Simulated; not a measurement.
# Sb12Ir4, r2SCAN: a self-consistent calculation at fixed positions

Program: an electronic-structure code (development build), plane waves with its own PAW datasets. The cell is a slab in vacuum. It was generated, and needn't be a real material.

## Input

Lengths are in Å, energies in eV and positions fractional. Keys for the starting density, mixing and convergence are left out.

```yaml
crystal:
  lattice:
    - [12.753308, 0.0, 0.0]
    - [-6.409781, -10.985022, 0.0]
    - [0.0, 0.0, 19.46428714]
  atoms:
    - { symbol: Sb, position: [0.211854, 0.651459, 0.49037724] }
    - { symbol: Sb, position: [0.638035, 0.212167, 0.43669722] }
    - { symbol: Sb, position: [0.505716, 0.640179, 0.49602842] }
    - { symbol: Sb, position: [0.071375, 0.084323, 0.54138649] }
    - { symbol: Sb, position: [0.016236, 0.81507, 0.48601727] }
    - { symbol: Sb, position: [0.125189, 0.357893, 0.44043042] }
    - { symbol: Sb, position: [0.685349, 0.48137, 0.49262538] }
    - { symbol: Sb, position: [0.575149, 0.930612, 0.53818895] }
    - { symbol: Sb, position: [0.34877, 0.984573, 0.49107114] }
    - { symbol: Sb, position: [0.794557, 0.863661, 0.4389618] }
    - { symbol: Sb, position: [0.348062, 0.30504, 0.48853599] }
    - { symbol: Sb, position: [0.926184, 0.43118, 0.54674655] }
    - { symbol: Ir, position: [0.180465, 0.817041, 0.55751255] }
    - { symbol: Ir, position: [0.193128, 0.319509, 0.55324711] }
    - { symbol: Ir, position: [0.69005, 0.807644, 0.56330279] }
    - { symbol: Ir, position: [0.68106, 0.312995, 0.55097363] }
kpoints:
  mp_grid: { grid: [2, 2, 1], shift: [0.5, 0.0, 0.0] }
magnetization:
  spin_polarized: false
scf:
  occupations: { method: cold, width: 0.0401 }
  lower_state_search: "off"
hamiltonian:
  pseudopotentials: { kind: paw }
  xc: r2scan
efield:
  axis: 3
  dipole_correction: true
basis:
  ecutwfc: 500
```

## Result

- Free energy: -125763.0139 eV per cell, -7860.1884 eV per atom (its zero depends on the PAW datasets)
- Energy extrapolated to zero smearing: -125763.0105 eV per cell
- Valence electrons: 248
- k-points at the start of the run: 2
- Spin: not polarised

Electrons near each atom are the smooth valence density's integral over a sphere (radii in Å: Sb 1.40, Ir 1.40). The spheres may overlap, only waves up to 11 Å⁻¹ are summed, and the values aren't ionic charges.

| Atom | Electrons |
|---|---|
| Sb 1 | 12.85 |
| Sb 2 | 12.96 |
| Sb 3 | 12.88 |
| Sb 4 | 12.90 |
| Sb 5 | 12.95 |
| Sb 6 | 12.96 |
| Sb 7 | 13.02 |
| Sb 8 | 12.85 |
| Sb 9 | 12.94 |
| Sb 10 | 12.86 |
| Sb 11 | 13.01 |
| Sb 12 | 12.84 |
| Ir 13 | 15.91 |
| Ir 14 | 16.01 |
| Ir 15 | 15.79 |
| Ir 16 | 15.99 |

Long-wave Fourier components of the smooth valence density, as the integral over the cell of the density times exp(-iG·r), in electrons:

| h k l | d, Å | Re | Im |
|---|---|---|---|
| 0 0 1 | 19.464 | -235 | 13.1 |
| 1 -1 0 | 11.044 | 3.68 | -1.88 |
| 1 0 0 | 11.015 | -1.37 | -3.90 |
| 0 1 0 | 10.985 | -1.17 | 0.98 |
| 0 0 2 | 9.732 | 199 | -23.9 |
| 1 -1 1 | 9.606 | -3.54 | 0.80 |
| 1 -1 -1 | 9.606 | -3.70 | 5.39 |
| 1 0 1 | 9.587 | 3.90 | 7.68 |
| 1 0 -1 | 9.587 | 0.45 | 2.84 |
| 0 1 1 | 9.567 | -1.74 | 0.01 |
| 0 1 -1 | 9.567 | 5.48 | -3.46 |
| 1 -1 2 | 7.302 | 3.64 | -1.94 |
| 1 -1 -2 | 7.302 | 3.30 | -10.8 |
| 1 0 2 | 7.293 | -7.10 | -13.4 |

This state isn't known to be the ground state.
